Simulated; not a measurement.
# Br7ClIrGa2, PBE: a self-consistent calculation at fixed positions

Program: an electronic-structure code (development build), plane waves with its own PAW datasets. The cell is a crystal's, with a point defect. It was generated, and needn't be a real material.

## Input

Lengths are in Å, energies in eV and positions fractional. Keys for the starting density, mixing and convergence are left out.

```yaml
crystal:
  lattice:
    - [6.472125, 4.060921, -0.085069]
    - [6.487693, -4.085345, -0.030283]
    - [0.640671, 0.047711, -7.150041]
  atoms:
    - { symbol: Br, position: [0.320898, 0.905202, 0.846958] }
    - { symbol: Br, position: [0.106079, 0.670705, 0.135055] }
    - { symbol: Br, position: [0.660788, 0.098311, 0.14665] }
    - { symbol: Br, position: [0.91182, 0.338363, 0.84508] }
    - { symbol: Br, position: [0.405628, 0.374795, 0.690096] }
    - { symbol: Cl, position: [0.602893, 0.612553, 0.291024] }
    - { symbol: Ir, position: [0.997755, 0.001593, 0.005438] }
    - { symbol: Br, position: [0.16609, 0.167635, 0.376305] }
    - { symbol: Br, position: [0.830388, 0.824764, 0.635521] }
    - { symbol: Ga, position: [0.204639, 0.21978, 0.673505] }
    - { symbol: Ga, position: [0.794212, 0.776037, 0.342851] }
kpoints:
  mp_grid: { grid: [3, 3, 3], shift: [0.0, 0.5, 0.5] }
magnetization:
  spin_polarized: false
scf:
  occupations: { method: fermi_dirac }
  lower_state_search: "off"
hamiltonian:
  pseudopotentials: { kind: paw }
  xc: pbe
basis:
  ecutwfc: 420
```

## Result

- Free energy: -40068.7928 eV per cell, -3642.6175 eV per atom (its zero depends on the PAW datasets)
- Energy extrapolated to zero smearing: -40068.6654 eV per cell
- Valence electrons: 99
- k-points at the start of the run: 14
- Spin: not polarised

Electrons near each atom are the smooth valence density's integral over a sphere (radii in Å: Br 1.40, Cl 1.28, Ir 1.40, Ga 1.40). The spheres may overlap, only waves up to 11 Å⁻¹ are summed, and the values aren't ionic charges.

| Atom | Electrons |
|---|---|
| Br 1 | 6.14 |
| Br 2 | 6.10 |
| Br 3 | 6.07 |
| Br 4 | 6.12 |
| Br 5 | 6.06 |
| Cl 6 | 6.13 |
| Ir 7 | 15.80 |
| Br 8 | 6.10 |
| Br 9 | 6.10 |
| Ga 10 | 12.31 |
| Ga 11 | 12.00 |

Long-wave Fourier components of the smooth valence density, as its integral over the cell times exp(-iG·r), in electrons:

| h k l | d, Å | Re | Im |
|---|---|---|---|
| 0 0 1 | 7.144 | 5.38 | 0.52 |
| 0 1 0 | 6.903 | 19.8 | -0.14 |
| 1 0 0 | 6.872 | 21.6 | -0.20 |
| 1 1 0 | 6.449 | -7.47 | -0.80 |
| 1 0 1 | 5.118 | 32.5 | 0.18 |
| 0 1 1 | 5.069 | 33.9 | 0.18 |
| 1 1 1 | 5.039 | 35.9 | -1.39 |
| 0 1 -1 | 4.865 | -8.40 | -0.43 |
| 1 0 -1 | 4.802 | -8.11 | -1.93 |
| 1 1 -1 | 4.569 | 18.9 | 1.99 |
| 1 -1 0 | 4.073 | 35.3 | -0.85 |
| 1 2 0 | 3.810 | -5.31 | 0.86 |
| 2 1 0 | 3.794 | -8.14 | -1.43 |
| 0 0 2 | 3.572 | -8.86 | -0.51 |

This state isn't known to be the ground state.
